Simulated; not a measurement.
# ICs2F6Sb, r2SCAN: a self-consistent calculation at fixed positions

Program: an electronic-structure code (development build), plane waves with its own PAW datasets. The cell is a known structure type with other elements put in, at an estimated volume, with no exact symmetry. It was generated, and needn't be a real material.

## Input

Lengths are in Å, energies in eV and positions fractional. Keys for the starting density, mixing and convergence are left out.

```yaml
crystal:
  lattice:
    - [0.01813108, 4.92911294, 4.95408221]
    - [5.00122821, 0.01902801, 4.95318528]
    - [5.01803136, 4.94501916, 0.00222486]
  atoms:
    - { symbol: I, position: [0.499449, 0.505279, 0.494923] }
    - { symbol: Cs, position: [0.254061, 0.269013, 0.239843] }
    - { symbol: Cs, position: [0.723227, 0.761616, 0.753789] }
    - { symbol: F, position: [0.768035, 0.24147, 0.214503] }
    - { symbol: F, position: [0.248122, 0.781773, 0.22187] }
    - { symbol: F, position: [0.228933, 0.766435, 0.767451] }
    - { symbol: F, position: [0.772578, 0.254711, 0.743521] }
    - { symbol: F, position: [0.246412, 0.22868, 0.763599] }
    - { symbol: F, position: [0.771424, 0.780313, 0.220562] }
    - { symbol: Sb, position: [0.993714, 0.0074, 0.989979] }
kpoints:
  mp_grid: { grid: [3, 3, 3], shift: [0.0, 0.5, 0.0] }
magnetization:
  spin_polarized: false
scf:
  occupations: { method: cold, width: 0.0595 }
  lower_state_search: "off"
hamiltonian:
  pseudopotentials: { kind: paw }
  xc: r2scan
basis:
  ecutwfc: 500
```

## Result

- Free energy: -30260.7027 eV per cell, -3026.0703 eV per atom (its zero depends on the PAW datasets)
- Energy extrapolated to zero smearing: -30260.7029 eV per cell
- Valence electrons: 92
- k-points at the start of the run: 14
- Spin: not polarised

Electrons near each atom are the smooth valence density's integral over a sphere (radii in Å: I 1.40, Cs 1.40, F 0.96, Sb 1.40). The spheres may overlap, only waves up to 11 Å⁻¹ are summed, and the values aren't ionic charges.

| Atom | Electrons |
|---|---|
| I 1 | 14.86 |
| Cs 2 | 6.66 |
| Cs 3 | 6.66 |
| F 4 | 6.65 |
| F 5 | 6.63 |
| F 6 | 6.64 |
| F 7 | 6.64 |
| F 8 | 6.64 |
| F 9 | 6.65 |
| Sb 10 | 12.62 |

Long-wave Fourier components of the smooth valence density, as its integral over the cell times exp(-iG·r), in electrons:

| h k l | d, Å | Re | Im |
|---|---|---|---|
| 1 1 1 | 5.742 | 2.64 | 0.56 |
| 0 0 1 | 5.739 | 3.32 | 0.64 |
| 1 0 0 | 5.715 | 0.35 | 0.19 |
| 0 1 0 | 5.713 | 1.91 | -0.28 |
| 0 1 1 | 5.000 | 27.2 | 0.86 |
| 1 1 0 | 4.952 | 27.1 | -1.70 |
| 1 0 1 | 4.928 | 27.0 | 0.83 |
| 1 1 2 | 3.522 | 17.7 | 0.28 |
| 1 2 1 | 3.519 | 17.4 | -2.73 |
| 1 0 -1 | 3.518 | 17.6 | -0.47 |
| 1 -1 0 | 3.498 | 17.1 | 1.21 |
| 2 1 1 | 3.494 | 17.2 | 4.73 |
| 0 1 -1 | 3.492 | 17.7 | -0.19 |
| 1 2 2 | 3.015 | -3.68 | 0.29 |

This state isn't known to be the ground state.
